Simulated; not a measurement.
# Ti4Cl4O4, a composed functional: a self-consistent calculation at fixed positions

Program: an electronic-structure code (development build), plane waves with its own PAW datasets. The cell is strained, with displaced atoms. It was generated, and needn't be a real material.

## Input

Lengths are in Å, energies in eV and positions fractional. Keys for the starting density, mixing and convergence are left out.

```yaml
crystal:
  lattice:
    - [3.8172, 3.417412, 0.076652]
    - [-3.835605, 3.438049, -0.015183]
    - [0.097287, 0.073016, 8.076185]
  atoms:
    - { symbol: Ti, position: [0.240832, 0.294881, 0.117817] }
    - { symbol: Ti, position: [0.761657, 0.778446, 0.099357] }
    - { symbol: Ti, position: [0.710719, 0.202584, 0.863118] }
    - { symbol: Ti, position: [0.270923, 0.758515, 0.879823] }
    - { symbol: Cl, position: [0.033743, 0.964092, 0.319966] }
    - { symbol: Cl, position: [0.487419, 0.536872, 0.325901] }
    - { symbol: Cl, position: [0.468046, 0.013238, 0.680626] }
    - { symbol: Cl, position: [0.057463, 0.516669, 0.690508] }
    - { symbol: O, position: [0.022612, 0.996758, 0.917941] }
    - { symbol: O, position: [0.478795, 0.511098, 0.924623] }
    - { symbol: O, position: [0.512205, 0.972425, 0.083632] }
    - { symbol: O, position: [0.999832, 0.503892, 0.038971] }
kpoints:
  mp_grid: { grid: [4, 4, 3], shift: [0.5, 0.5, 0.5] }
magnetization:
  spin_polarized: false
scf:
  occupations: { method: fermi_dirac, width: 0.0436 }
  lower_state_search: "off"
hamiltonian:
  pseudopotentials: { kind: paw }
  xc: { exchange: r2scan, correlation: pbe }
basis:
  ecutwfc: 500
```

## Result

- Free energy: -16643.6490 eV per cell, -1386.9708 eV per atom (its zero depends on the PAW datasets)
- Energy extrapolated to zero smearing: -16643.6231 eV per cell
- Valence electrons: 100
- k-points at the start of the run: 24
- Spin: not polarised

Electrons near each atom are the smooth valence density's integral over a sphere (radii in Å: Ti 1.40, Cl 1.28, O 0.95). The spheres may overlap, only waves up to 11 Å⁻¹ are summed, and the values aren't ionic charges.

| Atom | Electrons |
|---|---|
| Ti 1 | 11.08 |
| Ti 2 | 11.67 |
| Ti 3 | 11.08 |
| Ti 4 | 12.02 |
| Cl 5 | 6.28 |
| Cl 6 | 6.28 |
| Cl 7 | 6.48 |
| Cl 8 | 6.36 |
| O 9 | 5.78 |
| O 10 | 5.81 |
| O 11 | 5.82 |
| O 12 | 5.81 |

Long-wave Fourier components of the smooth valence density, as its integral over the cell times exp(-iG·r), in electrons:

| h k l | d, Å | Re | Im |
|---|---|---|---|
| 0 0 1 | 8.073 | 42.1 | 3.49 |
| 0 1 0 | 5.120 | 2.31 | 4.91 |
| 1 0 0 | 5.091 | -2.66 | -5.99 |
| 1 0 1 | 4.365 | 0.50 | -1.10 |
| 0 1 -1 | 4.329 | -1.17 | 0.35 |
| 0 1 1 | 4.319 | 2.65 | 3.78 |
| 1 0 -1 | 4.250 | -1.28 | 2.26 |
| 0 0 2 | 4.037 | 3.05 | 2.99 |
| 1 -1 0 | 3.825 | -0.93 | 5.52 |
| 1 -1 1 | 3.490 | 1.99 | -22.8 |
| 1 1 0 | 3.427 | -0.44 | 6.66 |
| 1 -1 -1 | 3.425 | -1.39 | 31.9 |
| 1 0 2 | 3.209 | 2.18 | 0.29 |
| 1 1 1 | 3.175 | -4.17 | 17.0 |

This state isn't known to be the ground state.
